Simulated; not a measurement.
# F6Cs2Ir, a composed functional: a self-consistent calculation at fixed positions

Program: an electronic-structure code (development build), plane waves with its own PAW datasets. The cell is a crystal's, with a point defect. It was generated, and needn't be a real material.

## Input

Lengths are in Å, energies in eV and positions fractional. Keys for the starting density, mixing and convergence are left out.

```yaml
crystal:
  lattice:
    - [6.045152, 0.186305, 0.172621]
    - [-2.861231, 5.323761, -0.001283]
    - [0.138504, 0.078777, 5.209645]
  atoms:
    - { symbol: F, position: [0.005607, 0.00876, 0.506599] }
    - { symbol: Cs, position: [0.675606, 0.347119, 0.204187] }
    - { symbol: Cs, position: [0.318799, 0.655742, 0.808471] }
    - { symbol: F, position: [0.152559, 0.297334, 0.280492] }
    - { symbol: Ir, position: [0.692995, 0.853825, 0.286019] }
    - { symbol: F, position: [0.146041, 0.849643, 0.277095] }
    - { symbol: F, position: [0.302752, 0.145866, 0.71066] }
    - { symbol: F, position: [0.843874, 0.70291, 0.70724] }
    - { symbol: F, position: [0.850595, 0.145662, 0.699966] }
kpoints:
  mp_grid: { grid: [4, 4, 4], shift: [0.0, 0.5, 0.0] }
magnetization:
  spin_polarized: false
scf:
  occupations: { method: gaussian, width: 0.293 }
  lower_state_search: "off"
hamiltonian:
  pseudopotentials: { kind: paw }
  xc: { exchange: pbe, correlation: none }
total_charge: -2
basis:
  ecutwfc: 420
```

## Result

- Free energy: -27761.3833 eV per cell, -3084.5981 eV per atom (its zero depends on the PAW datasets)
- Energy extrapolated to zero smearing: -27761.1327 eV per cell
- Valence electrons: 79
- k-points at the start of the run: 32
- Spin: not polarised

Electrons near each atom are the smooth valence density's integral over a sphere (radii in Å: F 0.96, Cs 1.40, Ir 1.40). The spheres may overlap, only waves up to 11 Å⁻¹ are summed, and the values aren't ionic charges.

| Atom | Electrons |
|---|---|
| F 1 | 6.56 |
| Cs 2 | 6.77 |
| Cs 3 | 6.76 |
| F 4 | 6.65 |
| Ir 5 | 15.68 |
| F 6 | 6.63 |
| F 7 | 6.65 |
| F 8 | 6.65 |
| F 9 | 6.63 |

Long-wave Fourier components of the smooth valence density, as its integral over the cell times exp(-iG·r), in electrons:

| h k l | d, Å | Re | Im |
|---|---|---|---|
| 0 1 0 | 5.408 | 16.1 | 5.80 |
| 1 0 0 | 5.405 | 9.31 | 6.79 |
| 0 0 1 | 5.202 | -13.4 | -7.45 |
| 1 -1 0 | 5.139 | 16.0 | 6.32 |
| 1 0 1 | 3.871 | -3.90 | -0.09 |
| 0 1 1 | 3.803 | -5.49 | -3.19 |
| 1 -1 1 | 3.716 | -4.36 | -3.94 |
| 0 1 -1 | 3.697 | -16.0 | 2.80 |
| 1 0 -1 | 3.637 | -12.8 | -4.27 |
| 1 -1 -1 | 3.598 | -15.9 | 1.14 |
| 1 1 0 | 3.179 | -3.17 | 0.95 |
| 1 -2 0 | 3.017 | 5.94 | 1.17 |
| 2 -1 0 | 3.015 | -3.33 | 0.95 |
| 1 1 1 | 2.779 | 0.11 | 4.01 |

This state isn't known to be the ground state.
